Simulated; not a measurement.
# NiTi2, PBE: a self-consistent calculation at fixed positions

Program: an electronic-structure code (development build), plane waves with its own PAW datasets. The cell is a known structure type with other elements put in, at an estimated volume. It was generated, and needn't be a real material.

## Input

Lengths are in Å, energies in eV and positions fractional. Keys for the starting density, mixing and convergence are left out.

```yaml
crystal:
  lattice:
    - [0.0, 2.859307, 2.859307]
    - [2.859307, 0.0, 2.859307]
    - [2.859307, 2.859307, 0.0]
  atoms:
    - { symbol: Ni, position: [0.0, 0.0, 0.0] }
    - { symbol: Ti, position: [0.25, 0.25, 0.25] }
    - { symbol: Ti, position: [0.75, 0.75, 0.75] }
kpoints:
  mp_grid: { grid: [5, 5, 5], shift: [0.0, 0.0, 0.0] }
magnetization:
  spin_polarized: false
scf:
  occupations: { method: fermi_dirac, width: 0.0302 }
  lower_state_search: "off"
hamiltonian:
  pseudopotentials: { kind: paw }
  xc: pbe
basis:
  ecutwfc: 420
```

## Result

- Free energy: -10838.8550 eV per cell, -3612.9517 eV per atom (its zero depends on the PAW datasets)
- Energy extrapolated to zero smearing: -10838.8492 eV per cell
- Valence electrons: 42
- k-points at the start of the run: 10
- Spin: not polarised

Electrons near each atom are the smooth valence density's integral over a sphere (radii in Å: Ni 1.38, Ti 1.40). The spheres may overlap, only waves up to 11 Å⁻¹ are summed, and the values aren't ionic charges.

| Atom | Electrons |
|---|---|
| Ni 1 | 18.22 |
| Ti 2 | 11.06 |
| Ti 3 | 11.06 |

Long-wave Fourier components of the smooth valence density, as its integral over the cell times exp(-iG·r), in electrons:

| h k l | d, Å | Re | Im |
|---|---|---|---|
| 0 0 1 | 3.302 | 14.2 | 0.00 |
| 0 1 0 | 3.302 | 14.2 | 0.00 |
| 1 0 0 | 3.302 | 14.2 | 0.00 |
| 1 1 1 | 3.302 | 14.2 | 0.00 |
| 0 1 1 | 2.859 | -0.69 | 0.00 |
| 1 0 1 | 2.859 | -0.69 | 0.00 |
| 1 1 0 | 2.859 | -0.69 | 0.00 |
| 0 1 -1 | 2.022 | 20.3 | 0.00 |
| 1 0 -1 | 2.022 | 20.3 | 0.00 |
| 1 1 2 | 2.022 | 20.3 | 0.00 |
| 1 -1 0 | 2.022 | 20.3 | 0.00 |
| 1 2 1 | 2.022 | 20.3 | 0.00 |
| 2 1 1 | 2.022 | 20.3 | 0.00 |
| 0 1 2 | 1.724 | 8.96 | 0.00 |

This state isn't known to be the ground state.
